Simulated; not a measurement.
# Pb4As2O6Cl4, a composed functional: a self-consistent calculation at fixed positions

Program: an electronic-structure code (development build), plane waves with its own PAW datasets. The cell is a known structure type with other elements put in, at an estimated volume, with no exact symmetry. It was generated, and needn't be a real material.

## Input

Lengths are in Å, energies in eV and positions fractional. Keys for the starting density, mixing and convergence are left out.

```yaml
crystal:
  lattice:
    - [6.31814375, 0.0808173, 0.02528046]
    - [0.06965914, 5.4736075, 0.03161644]
    - [-0.07365795, 0.05176422, 9.30709733]
  atoms:
    - { symbol: Pb, position: [0.277615, 0.259639, 0.443196] }
    - { symbol: Pb, position: [0.720836, 0.724077, 0.557331] }
    - { symbol: Pb, position: [0.534532, 0.239325, 0.837114] }
    - { symbol: Pb, position: [0.46237, 0.757002, 0.17137] }
    - { symbol: As, position: [0.778931, 0.244078, 0.315982] }
    - { symbol: As, position: [0.2124, 0.735262, 0.684861] }
    - { symbol: O, position: [0.73428, 0.247922, 0.126612] }
    - { symbol: O, position: [0.25834, 0.74941, 0.876927] }
    - { symbol: O, position: [0.599238, 0.005259, 0.352452] }
    - { symbol: O, position: [0.396481, 0.519174, 0.647549] }
    - { symbol: O, position: [0.388993, 0.99929, 0.644433] }
    - { symbol: O, position: [0.592867, 0.487902, 0.356151] }
    - { symbol: Cl, position: [0.242395, 0.236273, 0.090267] }
    - { symbol: Cl, position: [0.779733, 0.751114, 0.902482] }
    - { symbol: Cl, position: [0.886735, 0.23926, 0.667319] }
    - { symbol: Cl, position: [0.118077, 0.749218, 0.332707] }
kpoints:
  mp_grid: { grid: [3, 4, 2], shift: [0.5, 0.5, 0.0] }
magnetization:
  spin_polarized: false
scf:
  occupations: { method: fermi_dirac }
  lower_state_search: "off"
hamiltonian:
  pseudopotentials: { kind: paw }
  xc: { exchange: pbe, correlation: vwn5 }
basis:
  ecutwfc: 420
```

## Result

- Free energy: -65649.3740 eV per cell, -4103.0859 eV per atom (its zero depends on the PAW datasets)
- Energy extrapolated to zero smearing: -65649.2088 eV per cell
- Valence electrons: 150
- k-points at the start of the run: 12
- Spin: not polarised

Electrons near each atom are the smooth valence density's integral over a sphere (radii in Å: Pb 1.40, As 1.40, O 0.95, Cl 1.28). The spheres may overlap, only waves up to 11 Å⁻¹ are summed, and the values aren't ionic charges.

| Atom | Electrons |
|---|---|
| Pb 1 | 11.83 |
| Pb 2 | 11.82 |
| Pb 3 | 11.78 |
| Pb 4 | 11.83 |
| As 5 | 15.18 |
| As 6 | 15.26 |
| O 7 | 5.57 |
| O 8 | 5.54 |
| O 9 | 5.75 |
| O 10 | 5.84 |
| O 11 | 5.68 |
| O 12 | 5.75 |
| Cl 13 | 6.15 |
| Cl 14 | 6.13 |
| Cl 15 | 6.26 |
| Cl 16 | 6.27 |

Long-wave Fourier components of the smooth valence density, as its integral over the cell times exp(-iG·r), in electrons:

| h k l | d, Å | Re | Im |
|---|---|---|---|
| 0 0 1 | 9.307 | -24.0 | -0.09 |
| 1 0 0 | 6.317 | -29.9 | -0.98 |
| 0 1 0 | 5.472 | -0.90 | -0.04 |
| 1 0 -1 | 5.237 | -18.3 | -1.88 |
| 1 0 1 | 5.216 | 14.5 | 1.99 |
| 0 1 1 | 4.741 | -13.8 | -2.03 |
| 0 1 -1 | 4.694 | 20.3 | 1.33 |
| 0 0 2 | 4.653 | -18.1 | 0.73 |
| 1 1 0 | 4.189 | 15.8 | 1.77 |
| 1 -1 0 | 4.085 | -16.4 | -0.88 |
| 1 1 1 | 3.829 | -6.96 | 0.41 |
| 1 1 -1 | 3.812 | 17.0 | 1.70 |
| 1 -1 -1 | 3.756 | -18.7 | -1.42 |
| 1 0 -2 | 3.754 | 16.9 | 0.31 |

This state isn't known to be the ground state.
